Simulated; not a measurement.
# Ge4F8, BLYP: a self-consistent calculation at fixed positions

Program: an electronic-structure code (development build), plane waves with its own PAW datasets. The cell matches entry 1528938 of the Crystallography Open Database, at 1.049 times its volume per atom.

## Input

Lengths are in Å, energies in eV and positions fractional. Keys for the starting density, mixing and convergence are left out.

```yaml
crystal:
  lattice:
    - [4.75755, 0.0, 0.0]
    - [0.0, 5.241231, 0.0]
    - [0.0, 0.0, 8.446126]
  atoms:
    - { symbol: Ge, position: [0.234, 0.0083, 0.1311] }
    - { symbol: Ge, position: [0.266, 0.9917, 0.6311] }
    - { symbol: Ge, position: [0.734, 0.4917, 0.8689] }
    - { symbol: Ge, position: [0.766, 0.5083, 0.3689] }
    - { symbol: F, position: [0.971, 0.083, 0.982] }
    - { symbol: F, position: [0.529, 0.917, 0.482] }
    - { symbol: F, position: [0.471, 0.417, 0.018] }
    - { symbol: F, position: [0.029, 0.583, 0.518] }
    - { symbol: F, position: [0.067, 0.246, 0.279] }
    - { symbol: F, position: [0.433, 0.754, 0.779] }
    - { symbol: F, position: [0.567, 0.254, 0.721] }
    - { symbol: F, position: [0.933, 0.746, 0.221] }
kpoints:
  mp_grid: { grid: [4, 4, 2], shift: [0.5, 0.0, 0.5] }
magnetization:
  spin_polarized: false
scf:
  occupations: { method: cold, width: 0.2903 }
  lower_state_search: "off"
hamiltonian:
  pseudopotentials: { kind: paw }
  xc: blyp
basis:
  ecutwfc: 420
```

## Result

- Free energy: -23711.2304 eV per cell, -1975.9359 eV per atom (its zero depends on the PAW datasets)
- Energy extrapolated to zero smearing: -23711.2304 eV per cell
- Valence electrons: 112
- k-points at the start of the run: 6
- Spin: not polarised

Electrons near each atom are the smooth valence density's integral over a sphere (radii in Å: Ge 1.40, F 0.96). The spheres may overlap, only waves up to 11 Å⁻¹ are summed, and the values aren't ionic charges.

| Atom | Electrons |
|---|---|
| Ge 1 | 13.02 |
| Ge 2 | 13.02 |
| Ge 3 | 13.02 |
| Ge 4 | 13.02 |
| F 5 | 6.72 |
| F 6 | 6.72 |
| F 7 | 6.72 |
| F 8 | 6.72 |
| F 9 | 6.72 |
| F 10 | 6.72 |
| F 11 | 6.72 |
| F 12 | 6.72 |

Long-wave Fourier components of the smooth valence density, as its integral over the cell times exp(-iG·r), in electrons:

| h k l | d, Å | Re | Im |
|---|---|---|---|
| 0 1 1 | 4.453 | 0.00 | -9.42 |
| 0 1 -1 | 4.453 | 0.00 | -9.42 |
| 0 0 2 | 4.223 | -2.38 | 0.00 |
| 1 0 1 | 4.145 | 0.00 | -22.4 |
| 1 0 -1 | 4.145 | 0.00 | 22.4 |
| 1 1 0 | 3.523 | 0.00 | -37.3 |
| 1 -1 0 | 3.523 | 0.00 | -37.3 |
| 0 1 2 | 3.288 | 0.00 | -35.2 |
| 0 1 -2 | 3.288 | 0.00 | 35.2 |
| 1 1 1 | 3.251 | 21.6 | 10.8 |
| 1 1 -1 | 3.251 | 21.6 | -10.8 |
| 1 -1 1 | 3.251 | 21.6 | -10.8 |
| 1 -1 -1 | 3.251 | 21.6 | 10.8 |
| 1 0 2 | 3.158 | -36.4 | 0.00 |

This state isn't known to be the ground state.
